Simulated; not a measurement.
# CdTlF3, PBE with spin-orbit coupling: a self-consistent calculation at fixed positions

Program: an electronic-structure code (development build), plane waves with its own PAW datasets. The cell is a known structure type with other elements put in, at an estimated volume. It was generated, and needn't be a real material.

## Input

Lengths are in Å, energies in eV and positions fractional. Keys for the starting density, mixing and convergence are left out.

```yaml
crystal:
  lattice:
    - [4.317172, 0.0, 0.0]
    - [0.0, 4.317172, 0.0]
    - [0.0, 0.0, 4.317172]
  atoms:
    - { symbol: Cd, position: [0.5, 0.5, 0.5] }
    - { symbol: Tl, position: [0.0, 0.0, 0.0] }
    - { symbol: F, position: [0.5, 0.5, 0.0] }
    - { symbol: F, position: [0.0, 0.5, 0.5] }
    - { symbol: F, position: [0.5, 0.0, 0.5] }
kpoints:
  mp_grid: { grid: [4, 4, 4], shift: [0.0, 0.0, 0.0] }
magnetization:
  noncollinear: true
  spin_orbit: true
scf:
  occupations: { method: fermi_dirac }
hamiltonian:
  pseudopotentials: { kind: paw_fr }
  xc: pbe
basis:
  ecutwfc: 420
```

## Result

- Free energy: -22163.5514 eV per cell, -4432.7103 eV per atom (its zero depends on the PAW datasets)
- Energy extrapolated to zero smearing: -22163.5514 eV per cell
- Valence electrons: 54
- k-points at the start of the run: 10
- Spin: spinor wavefunctions, with every site's spin moment under 0.01 μB

Electrons near each atom are the smooth valence density's integral over a sphere (radii in Å: Cd 1.40, Tl 1.40, F 0.96). The spheres may overlap, only waves up to 11 Å⁻¹ are summed, and the values aren't ionic charges.

| Atom | Electrons |
|---|---|
| Cd 1 | 18.87 |
| Tl 2 | 11.09 |
| F 3 | 6.71 |
| F 4 | 6.71 |
| F 5 | 6.71 |

Long-wave Fourier components of the smooth valence density, as its integral over the cell times exp(-iG·r), in electrons:

| h k l | d, Å | Re | Im |
|---|---|---|---|
| 0 0 1 | 4.317 | -13.2 | 0.00 |
| 0 1 0 | 4.317 | -13.2 | 0.00 |
| 1 0 0 | 4.317 | -13.2 | 0.00 |
| 0 1 1 | 3.053 | 15.1 | 0.00 |
| 0 1 -1 | 3.053 | 15.1 | 0.00 |
| 1 0 1 | 3.053 | 15.1 | 0.00 |
| 1 0 -1 | 3.053 | 15.1 | 0.00 |
| 1 1 0 | 3.053 | 15.1 | 0.00 |
| 1 -1 0 | 3.053 | 15.1 | 0.00 |
| 1 1 1 | 2.493 | 8.47 | 0.00 |
| 1 1 -1 | 2.493 | 8.47 | 0.00 |
| 1 -1 1 | 2.493 | 8.47 | 0.00 |
| 1 -1 -1 | 2.493 | 8.47 | 0.00 |
| 0 0 2 | 2.159 | 27.6 | 0.00 |

This state isn't known to be the ground state.
